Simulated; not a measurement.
# FeRh, r2SCAN +U: a self-consistent calculation at fixed positions

Program: an electronic-structure code (development build), plane waves with its own PAW datasets. The cell is a known structure type with other elements put in, at an estimated volume. It was generated, and needn't be a real material.

## Input

Lengths are in Å, energies in eV and positions fractional. Keys for the starting density, mixing and convergence are left out.

```yaml
crystal:
  lattice:
    - [2.793662, 0.0, 0.0]
    - [0.0, 2.793662, 0.0]
    - [0.0, 0.0, 2.793662]
  atoms:
    - { symbol: Fe, position: [0.0, 0.0, 0.0], spin: 4.0 }
    - { symbol: Rh, position: [0.5, 0.5, 0.5], spin: 1.0 }
kpoints:
  mp_grid: { grid: [6, 6, 6], shift: [0.0, 0.0, 0.0] }
magnetization:
  spin_polarized: true
scf:
  occupations: { method: fermi_dirac }
hamiltonian:
  pseudopotentials: { kind: paw }
  xc: r2scan
  hubbard:
    projectors: all-electron-ortho-atomic
    sites:
      - { species: Fe, l: d, u_eff: 6.79 }
      - { species: Rh, l: d, u_eff: 1.93 }
basis:
  ecutwfc: 500
```

## Result

- Free energy: -10896.5556 eV per cell, -5448.2778 eV per atom (its zero depends on the PAW datasets)
- Energy extrapolated to zero smearing: -10896.5438 eV per cell
- Valence electrons: 33
- k-points at the start of the run: 112 (the crystal's symmetry wasn't imposed)
- Spin: collinear
- Total spin moment of the cell: about 4.2 μB

Electrons near each atom are the smooth valence density's integral over a sphere (radii in Å: Fe 1.40, Rh 1.40). The spheres may overlap, only waves up to 11 Å⁻¹ are summed, and the values aren't ionic charges. The spin moments are the program's own, from other spheres that don't overlap.

| Atom | Electrons | Spin moment, μB |
|---|---|---|
| Fe 1 | 16.36 | 3.47 |
| Rh 2 | 17.14 | 0.68 |

Long-wave Fourier components of the smooth valence density, as its integral over the cell times exp(-iG·r), in electrons:

| h k l | d, Å | Re | Im |
|---|---|---|---|
| 0 0 1 | 2.794 | 0.75 | 0.00 |
| 0 1 0 | 2.794 | 0.75 | 0.00 |
| 1 0 0 | 2.794 | 0.71 | 0.00 |
| 0 1 1 | 1.975 | 15.0 | 0.00 |
| 0 1 -1 | 1.975 | 14.8 | 0.00 |
| 1 0 1 | 1.975 | 14.8 | 0.00 |
| 1 0 -1 | 1.975 | 14.8 | 0.00 |
| 1 1 0 | 1.975 | 14.8 | 0.00 |
| 1 -1 0 | 1.975 | 14.8 | 0.00 |
| 1 1 1 | 1.613 | 2.22 | 0.00 |
| 1 1 -1 | 1.613 | 2.09 | 0.00 |
| 1 -1 1 | 1.613 | 2.09 | 0.00 |
| 1 -1 -1 | 1.613 | 2.22 | 0.00 |
| 0 0 2 | 1.397 | 8.44 | 0.00 |

This state isn't known to be the ground state.
